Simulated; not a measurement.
# Ba2Zn2F8, r2SCAN: a self-consistent calculation at fixed positions

Program: an electronic-structure code (development build), plane waves with its own PAW datasets. The cell is a slab in vacuum. It was generated, and needn't be a real material.

## Input

Lengths are in Å, energies in eV and positions fractional. Keys for the starting density, mixing and convergence are left out.

```yaml
crystal:
  lattice:
    - [7.654442, 0.0, 0.0]
    - [1.174503, -4.080514, 0.0]
    - [0.0, 0.0, 21.73718902]
  atoms:
    - { symbol: Ba, position: [0.300127, 0.826131, 0.39209575] }
    - { symbol: Ba, position: [0.683893, 0.134703, 0.53226] }
    - { symbol: Zn, position: [0.175404, 0.426858, 0.53356672] }
    - { symbol: Zn, position: [0.829792, 0.559482, 0.39579655] }
    - { symbol: F, position: [0.40268, 0.288808, 0.46985697] }
    - { symbol: F, position: [0.583668, 0.723513, 0.60896508] }
    - { symbol: F, position: [0.333415, 0.353596, 0.59811872] }
    - { symbol: F, position: [0.676948, 0.641334, 0.46664873] }
    - { symbol: F, position: [0.061799, 0.494664, 0.43292082] }
    - { symbol: F, position: [0.945094, 0.496826, 0.58122042] }
    - { symbol: F, position: [0.127914, 0.888238, 0.5241668] }
    - { symbol: F, position: [0.832798, 0.115306, 0.39103492] }
kpoints:
  mp_grid: { grid: [3, 5, 1], shift: [0.0, 0.5, 0.0] }
magnetization:
  spin_polarized: false
scf:
  occupations: { method: fermi_dirac, width: 0.0115 }
  lower_state_search: "off"
hamiltonian:
  pseudopotentials: { kind: paw }
  xc: r2scan
efield:
  axis: 3
  dipole_correction: true
basis:
  ecutwfc: 500
```

## Result

- Free energy: -25065.7631 eV per cell, -2088.8136 eV per atom (its zero depends on the PAW datasets)
- Energy extrapolated to zero smearing: -25065.7578 eV per cell
- Valence electrons: 100
- k-points at the start of the run: 8
- Spin: not polarised

Electrons near each atom are the smooth valence density's integral over a sphere (radii in Å: Ba 1.40, Zn 1.40, F 0.96). The spheres may overlap, only waves up to 11 Å⁻¹ are summed, and the values aren't ionic charges.

| Atom | Electrons |
|---|---|
| Ba 1 | 7.23 |
| Ba 2 | 7.34 |
| Zn 3 | 11.69 |
| Zn 4 | 11.66 |
| F 5 | 6.73 |
| F 6 | 6.52 |
| F 7 | 6.65 |
| F 8 | 6.76 |
| F 9 | 6.73 |
| F 10 | 6.64 |
| F 11 | 6.70 |
| F 12 | 6.70 |

Long-wave Fourier components of the smooth valence density, as its integral over the cell times exp(-iG·r), in electrons:

| h k l | d, Å | Re | Im |
|---|---|---|---|
| 0 0 1 | 21.737 | -87.6 | -5.69 |
| 0 0 2 | 10.869 | 56.2 | 7.33 |
| 1 0 0 | 7.356 | 7.62 | 0.28 |
| 0 0 3 | 7.246 | -19.1 | -3.94 |
| 1 0 1 | 6.968 | -0.76 | -5.02 |
| 1 0 -1 | 6.968 | -13.2 | 7.47 |
| 1 0 2 | 6.092 | -5.40 | 3.73 |
| 1 0 -2 | 6.092 | 15.3 | -13.8 |
| 0 0 4 | 5.434 | -9.89 | -2.30 |
| 1 0 3 | 5.162 | 9.47 | 3.66 |
| 1 0 -3 | 5.162 | -13.1 | 14.8 |
| 1 0 4 | 4.371 | -11.0 | -14.1 |
| 1 0 -4 | 4.371 | 6.97 | -9.33 |
| 0 0 5 | 4.347 | 22.7 | 8.03 |

This state isn't known to be the ground state.
